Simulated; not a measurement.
# TbB4Sb2Cl2, r2SCAN: a self-consistent calculation at fixed positions

Program: an electronic-structure code (development build), plane waves with its own PAW datasets. The cell is a stack of two films. It was generated, and needn't be a real material.

## Input

Lengths are in Å, energies in eV and positions fractional. Keys for the starting density, mixing and convergence are left out.

```yaml
crystal:
  lattice:
    - [3.808312, -0.027612, 0.080412]
    - [-0.027612, 3.694978, -0.06892]
    - [0.269472, -0.230961, 13.05079]
  atoms:
    - { symbol: Tb, position: [0.850537, 0.300834, 0.206176] }
    - { symbol: B, position: [0.301121, 0.801167, 0.049461] }
    - { symbol: B, position: [0.257338, 0.343319, 0.076165] }
    - { symbol: B, position: [0.251407, 0.835822, 0.210206] }
    - { symbol: B, position: [0.827629, 0.795111, 0.074865] }
    - { symbol: Sb, position: [0.875155, 0.657611, 0.544591] }
    - { symbol: Sb, position: [0.783644, 0.5697, 0.873964] }
    - { symbol: Cl, position: [0.353007, 0.17925, 0.390908] }
    - { symbol: Cl, position: [0.297724, 0.145166, 0.710857] }
kpoints:
  mp_grid: { grid: [5, 5, 2], shift: [0.0, 0.5, 0.0] }
magnetization:
  spin_polarized: false
scf:
  occupations: { method: fermi_dirac }
  lower_state_search: standard
hamiltonian:
  pseudopotentials: { kind: paw }
  xc: r2scan
basis:
  ecutwfc: 500
```

## Result

- Free energy: -25735.9887 eV per cell, -2859.5543 eV per atom (its zero depends on the PAW datasets)
- Energy extrapolated to zero smearing: -25735.8753 eV per cell
- Valence electrons: 75
- k-points at the start of the run: 26
- Spin: not polarised

Electrons near each atom are the smooth valence density's integral over a sphere (radii in Å: Tb 1.40, B 1.15, Sb 1.40, Cl 1.28). The spheres may overlap, only waves up to 11 Å⁻¹ are summed, and the values aren't ionic charges.

| Atom | Electrons |
|---|---|
| Tb 1 | 17.14 |
| B 2 | 2.81 |
| B 3 | 2.70 |
| B 4 | 2.51 |
| B 5 | 2.63 |
| Sb 6 | 12.66 |
| Sb 7 | 12.72 |
| Cl 8 | 6.14 |
| Cl 9 | 6.10 |

Long-wave Fourier components of the smooth valence density, as its integral over the cell times exp(-iG·r), in electrons:

| h k l | d, Å | Re | Im |
|---|---|---|---|
| 0 0 1 | 13.036 | 2.93 | -7.37 |
| 0 0 2 | 6.518 | -4.79 | -6.37 |
| 0 0 3 | 4.345 | -20.2 | 13.6 |
| 1 0 0 | 3.806 | 13.6 | 16.6 |
| 1 0 1 | 3.694 | 0.16 | 0.83 |
| 0 1 0 | 3.693 | -13.2 | -4.15 |
| 1 0 -1 | 3.613 | -1.46 | 8.49 |
| 0 1 -1 | 3.587 | 10.4 | 0.85 |
| 0 1 1 | 3.520 | -18.2 | -5.74 |
| 1 0 2 | 3.347 | -0.95 | -7.68 |
| 0 1 -2 | 3.264 | -0.78 | 22.1 |
| 0 0 4 | 3.259 | -0.85 | 4.32 |
| 1 0 -2 | 3.229 | 0.71 | 7.28 |
| 0 1 2 | 3.165 | -5.60 | 14.9 |

This state isn't known to be the ground state.
